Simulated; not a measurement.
# Tl3Y3Mg3, PBE: a self-consistent calculation at fixed positions

Program: an electronic-structure code (development build), plane waves with its own PAW datasets. The cell is strained, with displaced atoms. It was generated, and needn't be a real material.

## Input

Lengths are in Å, energies in eV and positions fractional. Keys for the starting density, mixing and convergence are left out.

```yaml
crystal:
  lattice:
    - [3.735184, 6.417573, -0.047798]
    - [-3.565431, 6.319566, -0.087691]
    - [0.024444, -0.04793, 4.43612]
  atoms:
    - { symbol: Tl, position: [0.321336, 0.346861, 0.488256] }
    - { symbol: Tl, position: [0.673533, 0.664046, 0.462944] }
    - { symbol: "Y", position: [0.581855, 0.442223, 0.024851] }
    - { symbol: "Y", position: [0.42027, 0.025093, 0.99147] }
    - { symbol: "Y", position: [0.977294, 0.578577, 0.007355] }
    - { symbol: Tl, position: [0.002234, 0.006893, 0.97307] }
    - { symbol: Mg, position: [0.225261, 0.78134, 0.528885] }
    - { symbol: Mg, position: [0.759557, 0.973736, 0.480799] }
    - { symbol: Mg, position: [0.011498, 0.248751, 0.500383] }
kpoints:
  mp_grid: { grid: [3, 3, 4], shift: [0.0, 0.0, 0.5] }
magnetization:
  spin_polarized: false
scf:
  occupations: { method: fermi_dirac }
  lower_state_search: "off"
hamiltonian:
  pseudopotentials: { kind: paw }
  xc: pbe
basis:
  ecutwfc: 420
```

## Result

- Free energy: -51651.5741 eV per cell, -5739.0638 eV per atom (its zero depends on the PAW datasets)
- Energy extrapolated to zero smearing: -51651.5415 eV per cell
- Valence electrons: 102
- k-points at the start of the run: 18
- Spin: not polarised

Electrons near each atom are the smooth valence density's integral over a sphere (radii in Å: Tl 1.40, Y 1.40, Mg 1.40). The spheres may overlap, only waves up to 11 Å⁻¹ are summed, and the values aren't ionic charges.

| Atom | Electrons |
|---|---|
| Tl 1 | 11.60 |
| Tl 2 | 11.70 |
| Y 3 | 8.88 |
| Y 4 | 8.89 |
| Y 5 | 8.94 |
| Tl 6 | 11.59 |
| Mg 7 | 9.12 |
| Mg 8 | 9.10 |
| Mg 9 | 9.15 |

Long-wave Fourier components of the smooth valence density, as the integral over the cell of the density times exp(-iG·r), in electrons:

| h k l | d, Å | Re | Im |
|---|---|---|---|
| 1 0 0 | 6.407 | 5.25 | 0.49 |
| 1 1 0 | 6.366 | -0.80 | -2.12 |
| 0 1 0 | 6.259 | 2.27 | 0.90 |
| 0 0 1 | 4.435 | -11.7 | -1.91 |
| 2 1 0 | 3.712 | 10.4 | -6.21 |
| 1 1 -1 | 3.677 | 4.52 | -4.52 |
| 0 1 -1 | 3.654 | 2.99 | -5.36 |
| 1 -1 0 | 3.649 | 14.1 | 1.00 |
| 1 0 -1 | 3.648 | -2.69 | -1.48 |
| 1 0 1 | 3.645 | 5.69 | 4.57 |
| 1 2 0 | 3.627 | 8.83 | 6.35 |
| 1 1 1 | 3.603 | 4.45 | 1.87 |
| 0 1 1 | 3.584 | 2.57 | 1.93 |
| 2 0 0 | 3.203 | 2.77 | -1.42 |

This state isn't known to be the ground state.
